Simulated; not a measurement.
# Rh4Gd4Si4, r2SCAN: a self-consistent calculation at fixed positions

Program: an electronic-structure code (development build), plane waves with its own PAW datasets. The cell is a known structure type with other elements put in, at an estimated volume. It was generated, and needn't be a real material.

## Input

Lengths are in Å, energies in eV and positions fractional. Keys for the starting density, mixing and convergence are left out.

```yaml
crystal:
  lattice:
    - [7.240604, 0.0, 0.0]
    - [0.0, 4.353719, 0.0]
    - [0.0, 0.0, 6.940415]
  atoms:
    - { symbol: Rh, position: [0.63935, 0.25, 0.42977] }
    - { symbol: Rh, position: [0.86065, 0.75, 0.92977] }
    - { symbol: Rh, position: [0.13935, 0.25, 0.07023] }
    - { symbol: Rh, position: [0.36065, 0.75, 0.57023] }
    - { symbol: Gd, position: [0.98464, 0.25, 0.6748] }
    - { symbol: Gd, position: [0.51536, 0.75, 0.1748] }
    - { symbol: Gd, position: [0.48464, 0.25, 0.8252] }
    - { symbol: Gd, position: [0.01536, 0.75, 0.3252] }
    - { symbol: Si, position: [0.30369, 0.25, 0.39051] }
    - { symbol: Si, position: [0.19631, 0.75, 0.89051] }
    - { symbol: Si, position: [0.80369, 0.25, 0.10949] }
    - { symbol: Si, position: [0.69631, 0.75, 0.60949] }
kpoints:
  mp_grid: { grid: [3, 4, 3], shift: [0.0, 0.5, 0.0] }
magnetization:
  spin_polarized: false
scf:
  occupations: { method: gaussian, width: 0.1057 }
  lower_state_search: standard
hamiltonian:
  pseudopotentials: { kind: paw }
  xc: r2scan
basis:
  ecutwfc: 500
```

## Result

- Free energy: -65582.2348 eV per cell, -5465.1862 eV per atom (its zero depends on the PAW datasets)
- Energy extrapolated to zero smearing: -65582.1846 eV per cell
- Valence electrons: 156
- k-points at the start of the run: 18 (the crystal's symmetry wasn't imposed)
- Spin: not polarised

Electrons near each atom are the smooth valence density's integral over a sphere (radii in Å: Rh 1.40, Gd 1.40, Si 1.40). The spheres may overlap, only waves up to 11 Å⁻¹ are summed, and the values aren't ionic charges.

| Atom | Electrons |
|---|---|
| Rh 1 | 16.47 |
| Rh 2 | 16.47 |
| Rh 3 | 16.47 |
| Rh 4 | 16.47 |
| Gd 5 | 15.96 |
| Gd 6 | 15.96 |
| Gd 7 | 15.96 |
| Gd 8 | 15.96 |
| Si 9 | 3.56 |
| Si 10 | 3.56 |
| Si 11 | 3.56 |
| Si 12 | 3.56 |

Long-wave Fourier components of the smooth valence density, as its integral over the cell times exp(-iG·r), in electrons:

| h k l | d, Å | Re | Im |
|---|---|---|---|
| 1 0 1 | 5.010 | 9.72 | 0.00 |
| 1 0 -1 | 5.010 | 9.72 | 0.00 |
| 0 1 1 | 3.688 | 18.0 | 0.00 |
| 0 1 -1 | 3.688 | -18.0 | 0.00 |
| 2 0 0 | 3.620 | 33.4 | 0.00 |
| 0 0 2 | 3.470 | 3.85 | 0.00 |
| 1 1 1 | 3.286 | -30.1 | 0.00 |
| 1 1 -1 | 3.286 | -30.1 | 0.00 |
| 1 -1 1 | 3.286 | 30.1 | 0.00 |
| 1 -1 -1 | 3.286 | 30.1 | 0.00 |
| 2 0 1 | 3.210 | -24.6 | 0.00 |
| 2 0 -1 | 3.210 | 24.6 | 0.00 |
| 1 0 2 | 3.129 | -18.5 | 0.00 |
| 1 0 -2 | 3.129 | 18.5 | 0.00 |

This state isn't known to be the ground state.
